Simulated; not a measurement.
# Li6Hg2, PBE: a self-consistent calculation at fixed positions

Program: an electronic-structure code (development build), plane waves with its own PAW datasets. The cell is strained, with displaced atoms. It was generated, and needn't be a real material.

## Input

Lengths are in Å, energies in eV and positions fractional. Keys for the starting density, mixing and convergence are left out.

```yaml
crystal:
  lattice:
    - [-3.137799, 6.352688, 2.881445]
    - [3.14795, -0.138988, 3.169572]
    - [3.155638, 3.258602, -0.146676]
  atoms:
    - { symbol: Li, position: [0.128183, 0.391476, 0.243349] }
    - { symbol: Li, position: [0.619628, 0.858433, 0.246213] }
    - { symbol: Li, position: [0.378238, 0.125463, 0.761978] }
    - { symbol: Li, position: [0.888322, 0.643533, 0.714563] }
    - { symbol: Hg, position: [0.004245, 0.008023, 0.990445] }
    - { symbol: Hg, position: [0.492649, 0.474966, 0.025927] }
    - { symbol: Li, position: [0.241278, 0.740299, 0.519339] }
    - { symbol: Li, position: [0.746787, 0.251129, 0.502359] }
kpoints:
  mp_grid: { grid: [3, 5, 5], shift: [0.5, 0.0, 0.0] }
magnetization:
  spin_polarized: false
scf:
  occupations: { method: fermi_dirac }
  lower_state_search: "off"
hamiltonian:
  pseudopotentials: { kind: paw }
  xc: pbe
basis:
  ecutwfc: 420
```

## Result

- Free energy: -28857.1317 eV per cell, -3607.1415 eV per atom (its zero depends on the PAW datasets)
- Energy extrapolated to zero smearing: -28857.0801 eV per cell
- Valence electrons: 58
- k-points at the start of the run: 38
- Spin: not polarised

Electrons near each atom are the smooth valence density's integral over a sphere (radii in Å: Li 1.40, Hg 1.40). The spheres may overlap, only waves up to 11 Å⁻¹ are summed, and the values aren't ionic charges.

| Atom | Electrons |
|---|---|
| Li 1 | 2.84 |
| Li 2 | 2.79 |
| Li 3 | 2.84 |
| Li 4 | 2.78 |
| Hg 5 | 18.64 |
| Hg 6 | 18.65 |
| Li 7 | 2.65 |
| Li 8 | 2.61 |

Long-wave Fourier components of the smooth valence density, as its integral over the cell times exp(-iG·r), in electrons:

| h k l | d, Å | Re | Im |
|---|---|---|---|
| 1 0 0 | 7.135 | 0.12 | -1.56 |
| 1 0 1 | 3.996 | -0.16 | 1.95 |
| 0 1 0 | 3.913 | -0.12 | -2.64 |
| 0 0 1 | 3.796 | 24.9 | -1.29 |
| 1 -1 0 | 3.784 | 25.1 | -1.34 |
| 0 1 1 | 3.783 | 0.48 | 0.25 |
| 1 1 1 | 3.575 | 24.0 | 0.33 |
| 2 0 0 | 3.567 | 24.7 | 0.23 |
| 2 0 1 | 3.242 | 22.6 | -0.88 |
| 1 1 0 | 3.161 | 21.9 | 2.27 |
| 1 -1 -1 | 3.149 | 22.1 | 0.84 |
| 2 -1 0 | 2.966 | -0.13 | 0.86 |
| 1 0 -1 | 2.943 | -0.46 | -4.12 |
| 2 1 1 | 2.818 | 0.45 | -1.83 |

This state isn't known to be the ground state.
